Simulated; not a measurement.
# In8Ti4, r2SCAN: a self-consistent calculation at fixed positions

Program: an electronic-structure code (development build), plane waves with its own PAW datasets. The cell is a known structure type with other elements put in, then strained and with its atoms displaced. It was generated, and needn't be a real material.

## Input

Lengths are in Å, energies in eV and positions fractional. Keys for the starting density, mixing and convergence are left out.

```yaml
crystal:
  lattice:
    - [5.968331, -0.061398, 0.124953]
    - [-3.037337, 5.052408, -0.109609]
    - [0.202808, -0.088334, 9.28259]
  atoms:
    - { symbol: In, position: [0.856211, 0.684959, 0.251606] }
    - { symbol: In, position: [0.132872, 0.826938, 0.755473] }
    - { symbol: In, position: [0.344844, 0.161589, 0.241888] }
    - { symbol: In, position: [0.162384, 0.330478, 0.723855] }
    - { symbol: In, position: [0.791137, 0.146588, 0.247804] }
    - { symbol: In, position: [0.65291, 0.822869, 0.763632] }
    - { symbol: In, position: [0.956867, 0.934647, 0.981997] }
    - { symbol: In, position: [0.026294, 0.02371, 0.511433] }
    - { symbol: Ti, position: [0.315836, 0.6728, 0.056398] }
    - { symbol: Ti, position: [0.668329, 0.289753, 0.564672] }
    - { symbol: Ti, position: [0.356679, 0.671976, 0.440386] }
    - { symbol: Ti, position: [0.691952, 0.361438, 0.953076] }
kpoints:
  mp_grid: { grid: [4, 4, 2], shift: [0.5, 0.0, 0.0] }
magnetization:
  spin_polarized: false
scf:
  occupations: { method: fermi_dirac }
  lower_state_search: "off"
hamiltonian:
  pseudopotentials: { kind: paw }
  xc: r2scan
basis:
  ecutwfc: 500
```

## Result

- Free energy: -54907.5451 eV per cell, -4575.6288 eV per atom (its zero depends on the PAW datasets)
- Energy extrapolated to zero smearing: -54907.4201 eV per cell
- Valence electrons: 152
- k-points at the start of the run: 16
- Spin: not polarised

Electrons near each atom are the smooth valence density's integral over a sphere (radii in Å: In 1.40, Ti 1.40). The spheres may overlap, only waves up to 11 Å⁻¹ are summed, and the values aren't ionic charges.

| Atom | Electrons |
|---|---|
| In 1 | 11.56 |
| In 2 | 11.65 |
| In 3 | 11.55 |
| In 4 | 11.64 |
| In 5 | 11.53 |
| In 6 | 11.61 |
| In 7 | 11.70 |
| In 8 | 11.64 |
| Ti 9 | 10.41 |
| Ti 10 | 10.41 |
| Ti 11 | 10.40 |
| Ti 12 | 10.46 |

Long-wave Fourier components of the smooth valence density, as its integral over the cell times exp(-iG·r), in electrons:

| h k l | d, Å | Re | Im |
|---|---|---|---|
| 0 0 1 | 9.275 | 0.61 | 1.72 |
| 1 -1 0 | 5.173 | 8.41 | -2.39 |
| 1 0 0 | 5.082 | 11.9 | 3.73 |
| 0 1 0 | 5.020 | 14.1 | 4.80 |
| 0 0 2 | 4.638 | -11.5 | -2.45 |
| 1 -1 1 | 4.610 | -7.91 | -0.77 |
| 1 0 1 | 4.508 | 6.53 | 10.8 |
| 0 1 -1 | 4.449 | 2.45 | 9.62 |
| 1 -1 -1 | 4.432 | 6.42 | -10.2 |
| 1 0 -1 | 4.407 | -3.98 | -0.05 |
| 0 1 1 | 4.382 | -7.82 | 7.86 |
| 1 -1 2 | 3.535 | -3.76 | 4.24 |
| 1 0 2 | 3.473 | -6.71 | -0.61 |
| 0 1 -2 | 3.438 | 3.38 | -0.18 |

This state isn't known to be the ground state.
